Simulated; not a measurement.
# Ga8Ni2Ho2, r2SCAN: a self-consistent calculation at fixed positions

Program: an electronic-structure code (development build), plane waves with its own PAW datasets. The cell matches entry 1523100 of the Crystallography Open Database, at 1.016 times its volume per atom.

## Input

Lengths are in Å, energies in eV and positions fractional. Keys for the starting density, mixing and convergence are left out.

```yaml
crystal:
  lattice:
    - [4.07428, 0.0, 0.0]
    - [2.03714, -7.619798, 0.0]
    - [0.0, 0.0, -6.579364]
  atoms:
    - { symbol: Ga, position: [0.5, 0.0, 0.0] }
    - { symbol: Ga, position: [0.5, 0.0, 0.5] }
    - { symbol: Ga, position: [0.316, 0.368, 0.949] }
    - { symbol: Ga, position: [0.684, 0.632, 0.449] }
    - { symbol: Ga, position: [0.684, 0.632, 0.051] }
    - { symbol: Ga, position: [0.316, 0.368, 0.551] }
    - { symbol: Ni, position: [0.774, 0.452, 0.75] }
    - { symbol: Ni, position: [0.226, 0.548, 0.25] }
    - { symbol: Ho, position: [0.119, 0.762, 0.75] }
    - { symbol: Ho, position: [0.881, 0.238, 0.25] }
    - { symbol: Ga, position: [0.927, 0.146, 0.75] }
    - { symbol: Ga, position: [0.073, 0.854, 0.25] }
kpoints:
  mp_grid: { grid: [5, 3, 3], shift: [0.0, 0.0, 0.0] }
magnetization:
  spin_polarized: false
scf:
  occupations: { method: gaussian, width: 0.1904 }
  lower_state_search: standard
hamiltonian:
  pseudopotentials: { kind: paw }
  xc: r2scan
basis:
  ecutwfc: 500
```

## Result

- Free energy: -64675.1788 eV per cell, -5389.5982 eV per atom (its zero depends on the PAW datasets)
- Energy extrapolated to zero smearing: -64674.9084 eV per cell
- Valence electrons: 182
- k-points at the start of the run: 16
- Spin: not polarised

Electrons near each atom are the smooth valence density's integral over a sphere (radii in Å: Ga 1.40, Ni 1.38, Ho 1.40). The spheres may overlap, only waves up to 11 Å⁻¹ are summed, and the values aren't ionic charges.

| Atom | Electrons |
|---|---|
| Ga 1 | 11.92 |
| Ga 2 | 11.92 |
| Ga 3 | 12.24 |
| Ga 4 | 12.24 |
| Ga 5 | 12.24 |
| Ga 6 | 12.24 |
| Ni 7 | 17.99 |
| Ni 8 | 17.99 |
| Ho 9 | 19.01 |
| Ho 10 | 19.01 |
| Ga 11 | 12.06 |
| Ga 12 | 12.06 |

Long-wave Fourier components of the smooth valence density, as its integral over the cell times exp(-iG·r), in electrons:

| h k l | d, Å | Re | Im |
|---|---|---|---|
| 0 1 0 | 7.620 | -23.7 | 0.00 |
| 0 1 1 | 4.980 | 2.93 | 0.00 |
| 0 1 -1 | 4.980 | -2.93 | 0.00 |
| 1 0 0 | 3.936 | 8.98 | 0.00 |
| 1 1 0 | 3.936 | 8.98 | 0.00 |
| 0 2 0 | 3.810 | 5.58 | 0.00 |
| 1 0 1 | 3.378 | -6.16 | 0.00 |
| 1 0 -1 | 3.378 | 6.16 | 0.00 |
| 1 1 1 | 3.378 | 6.17 | 0.00 |
| 1 1 -1 | 3.378 | -6.17 | 0.00 |
| 0 2 1 | 3.297 | -14.1 | 0.00 |
| 0 2 -1 | 3.297 | 14.1 | 0.00 |
| 0 0 2 | 3.290 | -26.7 | 0.00 |
| 1 2 0 | 3.178 | -9.22 | 0.00 |

This state isn't known to be the ground state.
